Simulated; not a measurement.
# Tm4Re2Pd4, r2SCAN: a self-consistent calculation at fixed positions

Program: an electronic-structure code (development build), plane waves with its own PAW datasets. The cell is a known structure type with other elements put in, at an estimated volume. It was generated, and needn't be a real material.

## Input

Lengths are in Å, energies in eV and positions fractional. Keys for the starting density, mixing and convergence are left out.

```yaml
crystal:
  lattice:
    - [7.290072, 0.0, 0.0]
    - [0.0, 7.290072, 0.0]
    - [0.0, 0.0, 3.397951]
  atoms:
    - { symbol: Tm, position: [0.1716, 0.6716, 0.5] }
    - { symbol: Tm, position: [0.3284, 0.1716, 0.5] }
    - { symbol: Tm, position: [0.8284, 0.3284, 0.5] }
    - { symbol: Tm, position: [0.6716, 0.8284, 0.5] }
    - { symbol: Re, position: [0.0, 0.0, 0.0] }
    - { symbol: Re, position: [0.5, 0.5, 0.0] }
    - { symbol: Pd, position: [0.3706, 0.8706, 0.0] }
    - { symbol: Pd, position: [0.1294, 0.3706, 0.0] }
    - { symbol: Pd, position: [0.6294, 0.1294, 0.0] }
    - { symbol: Pd, position: [0.8706, 0.6294, 0.0] }
kpoints:
  mp_grid: { grid: [3, 3, 5], shift: [0.0, 0.0, 0.5] }
magnetization:
  spin_polarized: false
scf:
  occupations: { method: fermi_dirac }
  lower_state_search: standard
hamiltonian:
  pseudopotentials: { kind: paw }
  xc: r2scan
basis:
  ecutwfc: 500
```

## Result

- Free energy: -101392.5666 eV per cell, -10139.2567 eV per atom (its zero depends on the PAW datasets)
- Energy extrapolated to zero smearing: -101391.8851 eV per cell
- Valence electrons: 194
- k-points at the start of the run: 23 (the crystal's symmetry wasn't imposed)
- Spin: not polarised

Electrons near each atom are the smooth valence density's integral over a sphere (radii in Å: Tm 1.40, Re 1.40, Pd 1.40). The spheres may overlap, only waves up to 11 Å⁻¹ are summed, and the values aren't ionic charges.

| Atom | Electrons |
|---|---|
| Tm 1 | 21.10 |
| Tm 2 | 21.10 |
| Tm 3 | 21.10 |
| Tm 4 | 21.10 |
| Re 5 | 13.42 |
| Re 6 | 13.42 |
| Pd 7 | 17.66 |
| Pd 8 | 17.66 |
| Pd 9 | 17.66 |
| Pd 10 | 17.66 |

Long-wave Fourier components of the smooth valence density, as its integral over the cell times exp(-iG·r), in electrons:

| h k l | d, Å | Re | Im |
|---|---|---|---|
| 1 1 0 | 5.155 | -22.5 | 0.00 |
| 1 -1 0 | 5.155 | -22.5 | 0.00 |
| 0 2 0 | 3.645 | -21.8 | 0.00 |
| 2 0 0 | 3.645 | -21.8 | 0.00 |
| 0 0 1 | 3.398 | 2.20 | 0.00 |
| 1 2 0 | 3.260 | -12.5 | 0.00 |
| 1 -2 0 | 3.260 | 12.5 | 0.00 |
| 2 1 0 | 3.260 | 12.5 | 0.00 |
| 2 -1 0 | 3.260 | -12.5 | 0.00 |
| 1 1 1 | 2.837 | 7.89 | 0.00 |
| 1 1 -1 | 2.837 | 7.89 | 0.00 |
| 1 -1 1 | 2.837 | 7.89 | 0.00 |
| 1 -1 -1 | 2.837 | 7.89 | 0.00 |
| 2 2 0 | 2.577 | 31.2 | 0.00 |

This state isn't known to be the ground state.
